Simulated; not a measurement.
# Ni2Sc3S8Na, r2SCAN: a self-consistent calculation at fixed positions

Program: an electronic-structure code (development build), plane waves with its own PAW datasets. The cell is a known structure type with other elements put in, at an estimated volume. It was generated, and needn't be a real material.

## Input

Lengths are in Å, energies in eV and positions fractional. Keys for the starting density, mixing and convergence are left out.

```yaml
crystal:
  lattice:
    - [3.783268, 6.552812, 0.0]
    - [-3.783268, 6.552812, 0.0]
    - [0.0, 0.0, 6.060408]
  atoms:
    - { symbol: Ni, position: [0.66667, 0.66666, 0.39747] }
    - { symbol: Ni, position: [0.33333, 0.33334, 0.60253] }
    - { symbol: Sc, position: [0.5, 0.5, 0.0] }
    - { symbol: Sc, position: [0.0, 0.5, 0.0] }
    - { symbol: Sc, position: [0.5, 0.0, 0.0] }
    - { symbol: S, position: [0.66667, 0.66666, 0.76784] }
    - { symbol: S, position: [0.33333, 0.33334, 0.23216] }
    - { symbol: S, position: [0.3558, 0.8221, 0.23651] }
    - { symbol: S, position: [0.8221, 0.3558, 0.23651] }
    - { symbol: S, position: [0.8221, 0.8221, 0.23651] }
    - { symbol: S, position: [0.1779, 0.1779, 0.76349] }
    - { symbol: S, position: [0.1779, 0.6442, 0.76349] }
    - { symbol: S, position: [0.6442, 0.1779, 0.76349] }
    - { symbol: Na, position: [0.0, 0.0, 0.5] }
kpoints:
  mp_grid: { grid: [3, 3, 3], shift: [0.0, 0.0, 0.5] }
magnetization:
  spin_polarized: false
scf:
  occupations: { method: methfessel_paxton, width: 0.0102 }
  lower_state_search: "off"
hamiltonian:
  pseudopotentials: { kind: paw }
  xc: r2scan
basis:
  ecutwfc: 500
```

## Result

- Free energy: -26865.4766 eV per cell, -1918.9626 eV per atom (its zero depends on the PAW datasets)
- Energy extrapolated to zero smearing: -26865.4766 eV per cell
- Valence electrons: 126
- k-points at the start of the run: 7
- Spin: not polarised

Electrons near each atom are the smooth valence density's integral over a sphere (radii in Å: Ni 1.38, Sc 1.40, S 1.32, Na 1.40). The spheres may overlap, only waves up to 11 Å⁻¹ are summed, and the values aren't ionic charges.

| Atom | Electrons |
|---|---|
| Ni 1 | 17.72 |
| Ni 2 | 17.72 |
| Sc 3 | 9.58 |
| Sc 4 | 9.58 |
| Sc 5 | 9.58 |
| S 6 | 5.44 |
| S 7 | 5.44 |
| S 8 | 5.35 |
| S 9 | 5.35 |
| S 10 | 5.35 |
| S 11 | 5.35 |
| S 12 | 5.35 |
| S 13 | 5.35 |
| Na 14 | 8.28 |

Long-wave Fourier components of the smooth valence density, as its integral over the cell times exp(-iG·r), in electrons:

| h k l | d, Å | Re | Im |
|---|---|---|---|
| 0 1 0 | 6.553 | -20.4 | 0.00 |
| 1 0 0 | 6.553 | -20.4 | 0.00 |
| 1 1 0 | 6.553 | -20.4 | 0.00 |
| 0 0 1 | 6.060 | -3.35 | 0.00 |
| 0 1 1 | 4.449 | 13.8 | 0.00 |
| 0 1 -1 | 4.449 | -20.9 | 0.00 |
| 1 0 1 | 4.449 | 13.8 | 0.00 |
| 1 0 -1 | 4.449 | -20.9 | 0.00 |
| 1 1 1 | 4.449 | -20.9 | 0.00 |
| 1 1 -1 | 4.449 | 13.8 | 0.00 |
| 1 2 0 | 3.783 | 29.8 | 0.00 |
| 1 -1 0 | 3.783 | 29.8 | 0.00 |
| 2 1 0 | 3.783 | 29.8 | 0.00 |
| 0 2 0 | 3.276 | 0.92 | 0.00 |

This state isn't known to be the ground state.
